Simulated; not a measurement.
# Ce2Rh4, a composed functional: a self-consistent calculation at fixed positions

Program: an electronic-structure code (development build), plane waves with its own PAW datasets. The cell is a known structure type with other elements put in, at an estimated volume. It was generated, and needn't be a real material.

## Input

Lengths are in Å, energies in eV and positions fractional. Keys for the starting density, mixing and convergence are left out.

```yaml
crystal:
  lattice:
    - [0.0, 3.814487, 3.814487]
    - [3.814487, 0.0, 3.814487]
    - [3.814487, 3.814487, 0.0]
  atoms:
    - { symbol: Ce, position: [0.0, 0.0, 0.0] }
    - { symbol: Ce, position: [0.25, 0.25, 0.25] }
    - { symbol: Rh, position: [0.625, 0.625, 0.625] }
    - { symbol: Rh, position: [0.125, 0.625, 0.625] }
    - { symbol: Rh, position: [0.625, 0.625, 0.125] }
    - { symbol: Rh, position: [0.625, 0.125, 0.625] }
kpoints:
  mp_grid: { grid: [4, 4, 4], shift: [0.0, 0.0, 0.0] }
magnetization:
  spin_polarized: false
scf:
  occupations: { method: fermi_dirac, width: 0.0664 }
  lower_state_search: "off"
hamiltonian:
  pseudopotentials: { kind: paw }
  xc: { exchange: { rpbe: 0.62, pbe: 0.38 }, correlation: pbe }
basis:
  ecutwfc: 420
```

## Result

- Free energy: -38797.6597 eV per cell, -6466.2766 eV per atom (its zero depends on the PAW datasets)
- Energy extrapolated to zero smearing: -38797.5909 eV per cell
- Valence electrons: 92
- k-points at the start of the run: 8
- Spin: not polarised

Electrons near each atom are the smooth valence density's integral over a sphere (radii in Å: Ce 1.40, Rh 1.40). The spheres may overlap, only waves up to 11 Å⁻¹ are summed, and the values aren't ionic charges.

| Atom | Electrons |
|---|---|
| Ce 1 | 9.44 |
| Ce 2 | 9.44 |
| Rh 3 | 16.34 |
| Rh 4 | 16.34 |
| Rh 5 | 16.34 |
| Rh 6 | 16.34 |

Long-wave Fourier components of the smooth valence density, as its integral over the cell times exp(-iG·r), in electrons:

| h k l | d, Å | Re | Im |
|---|---|---|---|
| 0 0 1 | 4.405 | -11.8 | 11.8 |
| 0 1 0 | 4.405 | -11.8 | 11.8 |
| 1 0 0 | 4.405 | -11.8 | 11.8 |
| 1 1 1 | 4.405 | -11.8 | -11.8 |
| 0 1 -1 | 2.697 | 7.31 | 0.00 |
| 1 0 -1 | 2.697 | 7.31 | 0.00 |
| 1 1 2 | 2.697 | 7.31 | 0.00 |
| 1 2 1 | 2.697 | 7.31 | 0.00 |
| 1 -1 0 | 2.697 | 7.31 | 0.00 |
| 2 1 1 | 2.697 | 7.31 | 0.00 |
| 1 2 2 | 2.300 | 14.0 | -14.0 |
| 2 1 2 | 2.300 | 14.0 | -14.0 |
| 0 1 2 | 2.300 | 14.0 | 14.0 |
| 0 2 1 | 2.300 | 14.0 | 14.0 |

This state isn't known to be the ground state.
